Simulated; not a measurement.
# V2As2, PBE +U: a self-consistent calculation at fixed positions

Program: an electronic-structure code (development build), plane waves with its own PAW datasets. The cell is a known structure type with other elements put in, at an estimated volume. It was generated, and needn't be a real material.

## Input

Lengths are in Å, energies in eV and positions fractional. Keys for the starting density, mixing and convergence are left out.

```yaml
crystal:
  lattice:
    - [2.82604315, 2.82604315, 0.0]
    - [-2.82604315, 2.82604315, 0.0]
    - [0.0, 0.0, 5.65208631]
  symmetry: { detect: false, time_reversal: true }
  atoms:
    - { symbol: V, position: [0.0, 0.0, 0.0], spin: 2.0 }
    - { symbol: V, position: [0.5, 0.5, 0.5], spin: -2.0 }
    - { symbol: As, position: [0.5, 0.0, 0.25] }
    - { symbol: As, position: [0.0, 0.5, 0.75] }
kpoints:
  mp_grid: { grid: [5, 5, 3], shift: [0.5, 0.5, 0.0] }
magnetization:
  spin_polarized: true
scf:
  occupations: { method: gaussian, width: 0.0258 }
hamiltonian:
  pseudopotentials: { kind: paw }
  xc: pbe
  hubbard:
    sites: [{ species: V, l: d, u_eff: 5.86 }]
    projectors: all-electron-ortho-atomic
basis:
  ecutwfc: 420
```

## Result

- Free energy: -15528.5535 eV per cell, -3882.1384 eV per atom (its zero depends on the PAW datasets)
- Energy extrapolated to zero smearing: -15528.5533 eV per cell
- Valence electrons: 56
- k-points at the start of the run: 38
- Spin: collinear
- Total spin moment of the cell: about -4.0 μB

Electrons near each atom are the smooth valence density's integral over a sphere (radii in Å: V 1.40, As 1.40). The spheres may overlap, only waves up to 11 Å⁻¹ are summed, and the values aren't ionic charges. The spin moments are the program's own, from other spheres that don't overlap.

| Atom | Electrons | Spin moment, μB |
|---|---|---|
| V 1 | 12.06 | -2.19 |
| V 2 | 12.06 | -2.19 |
| As 3 | 14.39 | 0.32 |
| As 4 | 14.39 | 0.32 |

Long-wave Fourier components of the smooth valence density, as its integral over the cell times exp(-iG·r), in electrons:

| h k l | d, Å | Re | Im |
|---|---|---|---|
| 0 1 0 | 3.997 | 0.00 | -0.03 |
| 1 0 1 | 3.263 | 17.5 | 21.4 |
| 1 0 -1 | 3.263 | 17.4 | -21.3 |
| 0 1 1 | 3.263 | 17.5 | -21.5 |
| 0 1 -1 | 3.263 | 17.5 | 21.5 |
| 0 0 2 | 2.826 | -3.44 | -0.06 |
| 1 -1 0 | 2.826 | -3.45 | 0.04 |
| 1 1 0 | 2.826 | -3.45 | 0.04 |
| 1 -1 -1 | 2.528 | 0.00 | 0.06 |
| 1 1 -1 | 2.528 | 0.00 | -0.06 |
| 0 1 2 | 2.308 | 0.02 | 0.00 |
| 0 1 -2 | 2.308 | -0.02 | 0.00 |
| 1 1 2 | 1.998 | 25.9 | 0.01 |
| 1 1 -2 | 1.998 | 25.7 | -0.02 |

This state isn't known to be the ground state.
